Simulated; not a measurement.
# Te3Ag, r2SCAN: a self-consistent calculation at fixed positions

Program: an electronic-structure code (development build), plane waves with its own PAW datasets. The cell is a crystal's, with a point defect. It was generated, and needn't be a real material.

## Input

Lengths are in Å, energies in eV and positions fractional. Keys for the starting density, mixing and convergence are left out.

```yaml
crystal:
  lattice:
    - [4.103173, 2.354599, 1.644994]
    - [-4.232096, 2.487938, 1.772749]
    - [0.051014, -4.838535, 1.703201]
  atoms:
    - { symbol: Te, position: [0.005125, 0.005618, 0.020814] }
    - { symbol: Te, position: [0.503036, 0.999454, 0.504306] }
    - { symbol: Te, position: [0.483081, 0.5011, 0.003216] }
    - { symbol: Ag, position: [0.983807, 0.487814, 0.484324] }
kpoints:
  mp_grid: { grid: [5, 4, 4], shift: [0.5, 0.5, 0.5] }
magnetization:
  spin_polarized: false
scf:
  occupations: { method: fermi_dirac }
  lower_state_search: "off"
hamiltonian:
  pseudopotentials: { kind: paw }
  xc: r2scan
basis:
  ecutwfc: 500
```

## Result

- Free energy: -28588.3810 eV per cell, -7147.0953 eV per atom (its zero depends on the PAW datasets)
- Energy extrapolated to zero smearing: -28588.3633 eV per cell
- Valence electrons: 67
- k-points at the start of the run: 40
- Spin: not polarised

Electrons near each atom are the smooth valence density's integral over a sphere (radii in Å: Te 1.40, Ag 1.40). The spheres may overlap, only waves up to 11 Å⁻¹ are summed, and the values aren't ionic charges.

| Atom | Electrons |
|---|---|
| Te 1 | 14.11 |
| Te 2 | 14.11 |
| Te 3 | 14.11 |
| Ag 4 | 18.01 |

Long-wave Fourier components of the smooth valence density, as the integral over the cell of the density times exp(-iG·r), in electrons:

| h k l | d, Å | Re | Im |
|---|---|---|---|
| 0 1 0 | 4.251 | -3.39 | -1.47 |
| 0 1 -1 | 4.243 | 3.38 | 0.27 |
| 0 0 1 | 4.181 | -3.46 | -2.95 |
| 1 -1 0 | 4.165 | -3.50 | 1.24 |
| 1 0 -1 | 4.127 | -3.40 | -0.27 |
| 1 0 0 | 4.108 | 3.41 | 0.15 |
| 1 1 -1 | 2.961 | 40.2 | 2.80 |
| 1 -1 -1 | 2.961 | 40.1 | 1.57 |
| 1 -1 1 | 2.941 | 39.8 | 0.76 |
| 0 2 -1 | 2.465 | -2.90 | -0.34 |
| 1 -2 0 | 2.449 | 2.94 | -0.99 |
| 1 -2 1 | 2.442 | -2.88 | -2.36 |
| 0 1 1 | 2.429 | 2.63 | 0.99 |
| 0 1 -2 | 2.424 | -3.00 | 3.15 |

This state isn't known to be the ground state.
